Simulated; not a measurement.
# H2S4Cu2, PBE: a self-consistent calculation at fixed positions

Program: an electronic-structure code (development build), plane waves with its own PAW datasets. The cell is a known structure type with other elements put in, then strained and with its atoms displaced. It was generated, and needn't be a real material.

## Input

Lengths are in Å, energies in eV and positions fractional. Keys for the starting density, mixing and convergence are left out.

```yaml
crystal:
  lattice:
    - [-0.040757, 4.898807, 0.027208]
    - [4.83173, -0.040757, -0.019252]
    - [2.414758, 2.40179, -4.909399]
  atoms:
    - { symbol: H, position: [0.498763, 0.495183, 0.004358] }
    - { symbol: H, position: [0.249048, 0.744889, 0.512566] }
    - { symbol: S, position: [0.374705, 0.313051, 0.761642] }
    - { symbol: S, position: [0.681883, 0.111488, 0.240968] }
    - { symbol: S, position: [0.882608, 0.944824, 0.747527] }
    - { symbol: S, position: [0.069596, 0.630019, 0.246341] }
    - { symbol: Cu, position: [0.99372, 0.985482, 0.011106], spin: 1, spin_axis: [0.7746, 0.56147, 0.29112] }
    - { symbol: Cu, position: [0.743903, 0.240025, 0.496966], spin: 1, spin_axis: [-0.16219, -0.85777, 0.48778] }
kpoints:
  mp_grid: { grid: [4, 4, 4], shift: [0.5, 0.0, 0.5] }
magnetization:
  noncollinear: true
  spin_orbit: false
scf:
  occupations: { method: fermi_dirac, width: 0.0552 }
hamiltonian:
  pseudopotentials: { kind: paw }
  xc: pbe
basis:
  ecutwfc: 420
```

## Result

- Free energy: -16883.0693 eV per cell, -2110.3837 eV per atom (its zero depends on the PAW datasets)
- Energy extrapolated to zero smearing: -16883.0517 eV per cell
- Valence electrons: 64
- k-points at the start of the run: 32
- Spin: spinor wavefunctions, with every site's spin moment under 0.01 μB

Electrons near each atom are the smooth valence density's integral over a sphere (radii in Å: H 0.66, S 1.32, Cu 1.40). The spheres may overlap, only waves up to 11 Å⁻¹ are summed, and the values aren't ionic charges.

| Atom | Electrons |
|---|---|
| H 1 | 0.43 |
| H 2 | 0.43 |
| S 3 | 5.60 |
| S 4 | 5.81 |
| S 5 | 5.80 |
| S 6 | 5.82 |
| Cu 7 | 20.57 |
| Cu 8 | 20.11 |

Long-wave Fourier components of the smooth valence density, as its integral over the cell times exp(-iG·r), in electrons:

| h k l | d, Å | Re | Im |
|---|---|---|---|
| 0 0 1 | 4.913 | 0.55 | -1.47 |
| 1 0 0 | 4.403 | 17.2 | 18.2 |
| 1 0 1 | 4.364 | 18.5 | -18.1 |
| 0 1 1 | 4.349 | 16.9 | 17.5 |
| 0 1 0 | 4.322 | 19.1 | -16.1 |
| 1 -1 0 | 3.469 | 0.03 | -0.22 |
| 1 1 1 | 3.411 | 0.31 | -0.05 |
| 1 -1 -1 | 2.852 | 29.2 | -9.00 |
| 1 -1 1 | 2.816 | 29.1 | 6.51 |
| 1 1 0 | 2.805 | 29.0 | 11.7 |
| 1 1 2 | 2.799 | 28.9 | -6.84 |
| 1 0 -1 | 2.737 | 12.2 | -10.9 |
| 0 1 2 | 2.721 | 13.6 | -13.1 |
| 1 0 2 | 2.709 | 11.3 | 10.6 |

This state isn't known to be the ground state.
